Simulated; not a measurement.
# Ho2B4C4, PBE: a self-consistent calculation at fixed positions

Program: an electronic-structure code (development build), plane waves with its own PAW datasets. The cell is strained, with displaced atoms. It was generated, and needn't be a real material.

## Input

Lengths are in Å, energies in eV and positions fractional. Keys for the starting density, mixing and convergence are left out.

```yaml
crystal:
  lattice:
    - [5.527577, 0.030812, -0.126117]
    - [0.030812, 5.150407, 0.10195]
    - [-0.083492, 0.067493, 3.415727]
  atoms:
    - { symbol: Ho, position: [0.999802, 0.992922, 0.998848] }
    - { symbol: Ho, position: [0.478411, 0.490041, 0.98964] }
    - { symbol: B, position: [0.359181, 0.854431, 0.486102] }
    - { symbol: B, position: [0.120472, 0.35162, 0.48638] }
    - { symbol: B, position: [0.65491, 0.168113, 0.500128] }
    - { symbol: B, position: [0.843891, 0.640576, 0.531473] }
    - { symbol: C, position: [0.167478, 0.671911, 0.507267] }
    - { symbol: C, position: [0.355659, 0.131205, 0.483444] }
    - { symbol: C, position: [0.824444, 0.324275, 0.508823] }
    - { symbol: C, position: [0.665435, 0.827282, 0.493099] }
kpoints:
  mp_grid: { grid: [3, 4, 5], shift: [0.5, 0.5, 0.5] }
magnetization:
  spin_polarized: false
scf:
  occupations: { method: fermi_dirac }
  lower_state_search: "off"
hamiltonian:
  pseudopotentials: { kind: paw }
  xc: pbe
basis:
  ecutwfc: 420
```

## Result

- Free energy: -24261.9149 eV per cell, -2426.1915 eV per atom (its zero depends on the PAW datasets)
- Energy extrapolated to zero smearing: -24261.2964 eV per cell
- Valence electrons: 70
- k-points at the start of the run: 30
- Spin: not polarised

Electrons near each atom are the smooth valence density's integral over a sphere (radii in Å: Ho 1.40, B 1.15, C 1.06). The spheres may overlap, only waves up to 11 Å⁻¹ are summed, and the values aren't ionic charges.

| Atom | Electrons |
|---|---|
| Ho 1 | 19.19 |
| Ho 2 | 19.18 |
| B 3 | 4.24 |
| B 4 | 3.38 |
| B 5 | 4.24 |
| B 6 | 3.86 |
| C 7 | 4.28 |
| C 8 | 4.27 |
| C 9 | 4.63 |
| C 10 | 4.32 |

Long-wave Fourier components of the smooth valence density, as its integral over the cell times exp(-iG·r), in electrons:

| h k l | d, Å | Re | Im |
|---|---|---|---|
| 1 0 0 | 5.522 | -0.26 | -1.61 |
| 0 1 0 | 5.147 | 0.52 | -0.09 |
| 1 1 0 | 3.790 | 26.0 | 2.90 |
| 1 -1 0 | 3.741 | 24.2 | -0.05 |
| 0 0 1 | 3.411 | 12.1 | 0.99 |
| 1 0 -1 | 2.966 | 0.92 | -2.09 |
| 0 1 1 | 2.897 | -0.58 | -1.69 |
| 1 0 1 | 2.842 | 0.12 | -2.63 |
| 0 1 -1 | 2.792 | -0.16 | 0.80 |
| 2 0 0 | 2.761 | 19.7 | 3.55 |
| 1 -1 -1 | 2.601 | 28.8 | 0.00 |
| 0 2 0 | 2.574 | 18.8 | 2.28 |
| 1 1 -1 | 2.539 | 26.8 | 2.35 |
| 1 1 1 | 2.531 | 26.2 | 4.58 |

This state isn't known to be the ground state.
